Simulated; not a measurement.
# F6ZnRb2Na, PBE: a self-consistent calculation at fixed positions

Program: an electronic-structure code (development build), plane waves with its own PAW datasets. The cell is a known structure type with other elements put in, at an estimated volume. It was generated, and needn't be a real material.

## Input

Lengths are in Å, energies in eV and positions fractional. Keys for the starting density, mixing and convergence are left out.

```yaml
crystal:
  lattice:
    - [0.0, 5.86569, 0.0]
    - [5.86569, 0.0, 0.0]
    - [2.932845, 2.932845, -4.293903]
  atoms:
    - { symbol: F, position: [0.231, 0.231, 0.538] }
    - { symbol: F, position: [0.769, 0.769, 0.462] }
    - { symbol: Zn, position: [0.0, 0.0, 0.0] }
    - { symbol: Rb, position: [0.75, 0.25, 0.5] }
    - { symbol: Rb, position: [0.25, 0.75, 0.5] }
    - { symbol: F, position: [0.221, 0.221, 0.0] }
    - { symbol: F, position: [0.221, 0.779, 0.0] }
    - { symbol: F, position: [0.779, 0.779, 0.0] }
    - { symbol: F, position: [0.779, 0.221, 0.0] }
    - { symbol: Na, position: [0.5, 0.5, 0.0] }
kpoints:
  mp_grid: { grid: [4, 4, 4], shift: [0.0, 0.0, 0.0] }
magnetization:
  spin_polarized: false
scf:
  occupations: { method: gaussian, width: 0.0121 }
  lower_state_search: "off"
hamiltonian:
  pseudopotentials: { kind: paw }
  xc: pbe
basis:
  ecutwfc: 420
```

## Result

- Free energy: -16197.1370 eV per cell, -1619.7137 eV per atom (its zero depends on the PAW datasets)
- Energy extrapolated to zero smearing: -16197.1359 eV per cell
- Valence electrons: 81
- k-points at the start of the run: 13
- Spin: not polarised

Electrons near each atom are the smooth valence density's integral over a sphere (radii in Å: F 0.96, Zn 1.40, Rb 1.40, Na 1.40). The spheres may overlap, only waves up to 11 Å⁻¹ are summed, and the values aren't ionic charges.

| Atom | Electrons |
|---|---|
| F 1 | 6.70 |
| F 2 | 6.70 |
| Zn 3 | 12.86 |
| Rb 4 | 7.47 |
| Rb 5 | 7.47 |
| F 6 | 6.71 |
| F 7 | 6.71 |
| F 8 | 6.71 |
| F 9 | 6.71 |
| Na 10 | 8.37 |

Long-wave Fourier components of the smooth valence density, as its integral over the cell times exp(-iG·r), in electrons:

| h k l | d, Å | Re | Im |
|---|---|---|---|
| 0 1 0 | 4.844 | 8.51 | 0.00 |
| 0 1 1 | 4.844 | 8.51 | 0.00 |
| 1 0 0 | 4.844 | 8.51 | 0.00 |
| 1 0 1 | 4.844 | 8.51 | 0.00 |
| 0 0 1 | 4.294 | 18.1 | 0.00 |
| 1 1 1 | 4.148 | 18.7 | 0.00 |
| 1 -1 0 | 4.148 | 18.7 | 0.00 |
| 1 1 0 | 2.983 | 13.1 | 0.00 |
| 1 1 2 | 2.983 | 13.1 | 0.00 |
| 1 -1 1 | 2.983 | 13.1 | 0.00 |
| 1 -1 -1 | 2.983 | 13.1 | 0.00 |
| 0 2 1 | 2.933 | 13.5 | 0.00 |
| 2 0 1 | 2.933 | 13.5 | 0.00 |
| 0 1 2 | 2.573 | 1.47 | 0.00 |

This state isn't known to be the ground state.
